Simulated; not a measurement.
# RuLu, r2SCAN: a self-consistent calculation at fixed positions

Program: an electronic-structure code (development build), plane waves with its own PAW datasets. The system is an isolated atom, molecule or cluster in a periodic box.

## Input

Lengths are in Å, energies in eV and positions fractional. Keys for the starting density, mixing and convergence are left out.

```yaml
crystal:
  lattice:
    - [10.922971, 0.0, 0.0]
    - [0.0, 10.008732, 0.0]
    - [0.0, 0.0, 10.229226]
  atoms:
    - { symbol: Ru, position: [0.61427993, 0.436567999, 0.415912702], spin: 4.0 }
    - { symbol: Lu, position: [0.38572007, 0.563432001, 0.584087298], spin: -1.0 }
kpoints:
  mp_grid: { grid: [1, 1, 1], shift: [0.0, 0.0, 0.0] }
magnetization:
  spin_polarized: true
scf:
  occupations: { method: fermi_dirac, width: 0.0304 }
hamiltonian:
  pseudopotentials: { kind: paw }
  xc: r2scan
basis:
  ecutwfc: 500
```

## Result

- Free energy: -20625.4185 eV per cell, -10312.7093 eV per atom (its zero depends on the PAW datasets)
- Energy extrapolated to zero smearing: -20625.4185 eV per cell
- Valence electrons: 41
- k-points at the start of the run: 1
- Spin: collinear
- Total spin moment of the cell: about 3.0 μB

Electrons near each atom are the smooth valence density's integral over a sphere (radii in Å: Ru 1.40, Lu 1.40). The spheres may overlap, only waves up to 11 Å⁻¹ are summed, and the values aren't ionic charges. The spin moments are the program's own, from other spheres that don't overlap.

| Atom | Electrons | Spin moment, μB |
|---|---|---|
| Ru 1 | 14.52 | 2.88 |
| Lu 2 | 22.58 | -0.28 |

Long-wave Fourier components of the smooth valence density, as its integral over the cell times exp(-iG·r), in electrons:

| h k l | d, Å | Re | Im |
|---|---|---|---|
| 1 0 0 | 10.923 | -29.6 | -5.55 |
| 0 0 1 | 10.229 | -33.8 | 4.24 |
| 0 1 0 | 10.009 | -36.0 | 3.24 |
| 1 0 1 | 7.466 | 36.9 | 1.55 |
| 1 0 -1 | 7.466 | 12.1 | 7.82 |
| 1 1 0 | 7.379 | 35.6 | 2.56 |
| 1 -1 0 | 7.379 | 16.6 | 7.39 |
| 0 1 1 | 7.154 | 22.5 | -6.56 |
| 0 1 -1 | 7.154 | 37.0 | 1.05 |
| 1 1 1 | 5.985 | -35.2 | 1.66 |
| 1 1 -1 | 5.985 | -23.9 | -6.00 |
| 1 -1 1 | 5.985 | -30.0 | -4.45 |
| 1 -1 -1 | 5.985 | 2.46 | -8.08 |
| 2 0 0 | 5.462 | 4.89 | 7.98 |

This state isn't known to be the ground state.
